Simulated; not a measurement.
# O4F4In4, a composed functional: a self-consistent calculation at fixed positions

Program: an electronic-structure code (development build), plane waves with its own PAW datasets. The cell is a slab in vacuum. It was generated, and needn't be a real material.

## Input

Lengths are in Å, energies in eV and positions fractional. Keys for the starting density, mixing and convergence are left out.

```yaml
crystal:
  lattice:
    - [5.536745, 0.0, 0.0]
    - [2.461583, -5.759174, 0.0]
    - [0.0, 0.0, 13.674695]
  atoms:
    - { symbol: O, position: [0.591229, 0.700523, 0.142493] }
    - { symbol: O, position: [0.765979, 0.278842, 0.242147] }
    - { symbol: O, position: [0.111619, 0.659525, 0.15456] }
    - { symbol: O, position: [0.934857, 0.087716, 0.054318] }
    - { symbol: F, position: [0.171839, 0.399854, 0.326321] }
    - { symbol: F, position: [0.669818, 0.903833, 0.329865] }
    - { symbol: F, position: [0.175677, 0.89963, 0.328547] }
    - { symbol: F, position: [0.353539, 0.183348, 0.146713] }
    - { symbol: In, position: [0.409379, 0.572996, 0.264611] }
    - { symbol: In, position: [0.965209, 0.396015, 0.123801] }
    - { symbol: In, position: [0.298585, 0.78472, 0.030278] }
    - { symbol: In, position: [0.742853, 0.968138, 0.177673] }
kpoints:
  mp_grid: { grid: [4, 3, 1], shift: [0.5, 0.5, 0.0] }
magnetization:
  spin_polarized: false
scf:
  occupations: { method: methfessel_paxton, width: 0.0136 }
  lower_state_search: "off"
hamiltonian:
  pseudopotentials: { kind: paw }
  xc: { exchange: { pbe: 0.13, rpbe: 0.87 }, correlation: pbe }
basis:
  ecutwfc: 420
```

## Result

- Free energy: -27932.9042 eV per cell, -2327.7420 eV per atom (its zero depends on the PAW datasets)
- Energy extrapolated to zero smearing: -27932.9043 eV per cell
- Valence electrons: 104
- k-points at the start of the run: 6
- Spin: not polarised

Electrons near each atom are the smooth valence density's integral over a sphere (radii in Å: O 0.95, F 0.96, In 1.40). The spheres may overlap, only waves up to 11 Å⁻¹ are summed, and the values aren't ionic charges.

| Atom | Electrons |
|---|---|
| O 1 | 5.65 |
| O 2 | 5.55 |
| O 3 | 5.67 |
| O 4 | 5.55 |
| F 5 | 6.60 |
| F 6 | 6.56 |
| F 7 | 6.57 |
| F 8 | 6.76 |
| In 9 | 11.42 |
| In 10 | 11.48 |
| In 11 | 11.35 |
| In 12 | 11.47 |

Long-wave Fourier components of the smooth valence density, as its integral over the cell times exp(-iG·r), in electrons:

| h k l | d, Å | Re | Im |
|---|---|---|---|
| 0 0 1 | 13.675 | 32.5 | -76.3 |
| 0 0 2 | 6.837 | -24.9 | -27.0 |
| 0 1 0 | 5.759 | 2.14 | 10.0 |
| 0 1 1 | 5.308 | 6.21 | 5.26 |
| 0 1 -1 | 5.308 | -1.65 | 1.59 |
| 1 0 0 | 5.091 | 2.17 | -6.73 |
| 1 1 0 | 4.884 | 7.64 | 0.27 |
| 1 0 1 | 4.771 | 4.63 | -0.24 |
| 1 0 -1 | 4.771 | 5.53 | -2.01 |
| 1 1 1 | 4.599 | 11.6 | -8.55 |
| 1 1 -1 | 4.599 | 0.38 | -6.49 |
| 0 0 3 | 4.558 | -0.39 | -4.56 |
| 0 1 2 | 4.405 | 3.85 | 4.82 |
| 0 1 -2 | 4.405 | 10.4 | 1.82 |

This state isn't known to be the ground state.
